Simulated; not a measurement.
# Tl4O2, PBE: a self-consistent calculation at fixed positions

Program: an electronic-structure code (development build), plane waves with its own PAW datasets. The cell is strained, with displaced atoms. It was generated, and needn't be a real material.

## Input

Lengths are in Å, energies in eV and positions fractional. Keys for the starting density, mixing and convergence are left out.

```yaml
crystal:
  lattice:
    - [1.834471, 3.25932, -0.075887]
    - [-1.758372, 3.215384, -0.113521]
    - [0.109641, -2.550537, 12.858428]
  atoms:
    - { symbol: Tl, position: [0.258896, 0.298033, 0.87754] }
    - { symbol: Tl, position: [0.725075, 0.712314, 0.134284] }
    - { symbol: Tl, position: [0.128318, 0.127479, 0.364451] }
    - { symbol: Tl, position: [0.871656, 0.893561, 0.634519] }
    - { symbol: O, position: [0.405282, 0.429461, 0.252662] }
    - { symbol: O, position: [0.561619, 0.591582, 0.753474] }
kpoints:
  mp_grid: { grid: [6, 6, 2], shift: [0.5, 0.5, 0.5] }
magnetization:
  spin_polarized: false
scf:
  occupations: { method: fermi_dirac }
  lower_state_search: "off"
hamiltonian:
  pseudopotentials: { kind: paw }
  xc: pbe
basis:
  ecutwfc: 420
```

## Result

- Free energy: -46909.8392 eV per cell, -7818.3065 eV per atom (its zero depends on the PAW datasets)
- Energy extrapolated to zero smearing: -46909.8376 eV per cell
- Valence electrons: 64
- k-points at the start of the run: 36
- Spin: not polarised

Electrons near each atom are the smooth valence density's integral over a sphere (radii in Å: Tl 1.40, O 0.95). The spheres may overlap, only waves up to 11 Å⁻¹ are summed, and the values aren't ionic charges.

| Atom | Electrons |
|---|---|
| Tl 1 | 11.17 |
| Tl 2 | 11.19 |
| Tl 3 | 11.20 |
| Tl 4 | 11.18 |
| O 5 | 5.50 |
| O 6 | 5.48 |

Long-wave Fourier components of the smooth valence density, as its integral over the cell times exp(-iG·r), in electrons:

| h k l | d, Å | Re | Im |
|---|---|---|---|
| 0 0 1 | 12.776 | 0.78 | -0.69 |
| 0 0 2 | 6.388 | -15.1 | 0.49 |
| 0 0 3 | 4.259 | 1.43 | 1.65 |
| 1 1 -1 | 3.237 | -2.66 | -1.52 |
| 0 0 4 | 3.194 | -19.4 | 1.26 |
| 1 0 0 | 3.160 | 0.31 | -0.94 |
| 1 1 0 | 3.156 | -8.18 | -0.07 |
| 1 0 -1 | 3.136 | -5.92 | -0.47 |
| 1 1 -2 | 3.120 | -13.6 | 1.18 |
| 0 1 -1 | 3.090 | -7.93 | -0.28 |
| 0 1 0 | 3.085 | -1.36 | -0.04 |
| 1 0 1 | 3.003 | -9.30 | -0.30 |
| 1 0 -2 | 2.942 | -16.4 | -0.50 |
| 0 1 -2 | 2.929 | -15.3 | -0.01 |

This state isn't known to be the ground state.
